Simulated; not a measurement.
# Os4Se8, PBE: a self-consistent calculation at fixed positions

Program: an electronic-structure code (development build), plane waves with its own PAW datasets. The cell is strained, with displaced atoms. It was generated, and needn't be a real material.

## Input

Lengths are in Å, energies in eV and positions fractional. Keys for the starting density, mixing and convergence are left out.

```yaml
crystal:
  lattice:
    - [5.985343, 0.106126, 0.075173]
    - [0.106126, 5.866362, 0.080709]
    - [0.075173, 0.080709, 5.793064]
  atoms:
    - { symbol: Os, position: [0.995899, 0.988666, 0.012716] }
    - { symbol: Os, position: [0.513015, 0.999628, 0.49217] }
    - { symbol: Os, position: [0.504407, 0.496579, 0.979219] }
    - { symbol: Os, position: [0.00475, 0.504429, 0.489764] }
    - { symbol: Se, position: [0.397793, 0.348637, 0.38404] }
    - { symbol: Se, position: [0.105474, 0.617408, 0.874942] }
    - { symbol: Se, position: [0.880868, 0.071346, 0.663156] }
    - { symbol: Se, position: [0.602265, 0.894083, 0.094232] }
    - { symbol: Se, position: [0.622979, 0.630051, 0.607392] }
    - { symbol: Se, position: [0.894255, 0.384812, 0.128848] }
    - { symbol: Se, position: [0.12551, 0.904015, 0.41733] }
    - { symbol: Se, position: [0.363243, 0.12778, 0.87369] }
kpoints:
  mp_grid: { grid: [3, 3, 3], shift: [0.0, 0.0, 0.5] }
magnetization:
  spin_polarized: false
scf:
  occupations: { method: fermi_dirac }
  lower_state_search: "off"
hamiltonian:
  pseudopotentials: { kind: paw }
  xc: pbe
basis:
  ecutwfc: 420
```

## Result

- Free energy: -89288.8868 eV per cell, -7440.7406 eV per atom (its zero depends on the PAW datasets)
- Energy extrapolated to zero smearing: -89288.8745 eV per cell
- Valence electrons: 192
- k-points at the start of the run: 14
- Spin: not polarised

Electrons near each atom are the smooth valence density's integral over a sphere (radii in Å: Os 1.40, Se 1.40). The spheres may overlap, only waves up to 11 Å⁻¹ are summed, and the values aren't ionic charges.

| Atom | Electrons |
|---|---|
| Os 1 | 15.38 |
| Os 2 | 15.43 |
| Os 3 | 15.08 |
| Os 4 | 15.07 |
| Se 5 | 15.53 |
| Se 6 | 15.46 |
| Se 7 | 15.68 |
| Se 8 | 15.41 |
| Se 9 | 15.54 |
| Se 10 | 15.42 |
| Se 11 | 15.47 |
| Se 12 | 15.43 |

Long-wave Fourier components of the smooth valence density, as its integral over the cell times exp(-iG·r), in electrons:

| h k l | d, Å | Re | Im |
|---|---|---|---|
| 1 0 0 | 5.981 | 0.62 | 0.24 |
| 0 1 0 | 5.862 | 6.23 | 0.50 |
| 0 0 1 | 5.790 | 0.04 | 5.54 |
| 1 1 0 | 4.262 | -5.80 | 3.18 |
| 1 0 1 | 4.213 | 1.73 | 3.14 |
| 0 1 1 | 4.176 | -6.98 | 0.40 |
| 1 -1 0 | 4.114 | 4.24 | -4.65 |
| 1 0 -1 | 4.109 | 2.08 | -0.02 |
| 0 1 -1 | 4.065 | 4.09 | -5.06 |
| 1 1 1 | 3.495 | 0.29 | 3.53 |
| 1 1 -1 | 3.373 | 9.46 | -4.38 |
| 1 -1 -1 | 3.357 | 3.12 | -0.99 |
| 1 -1 1 | 3.351 | -0.66 | 12.5 |
| 2 0 0 | 2.990 | 47.0 | -2.13 |

This state isn't known to be the ground state.
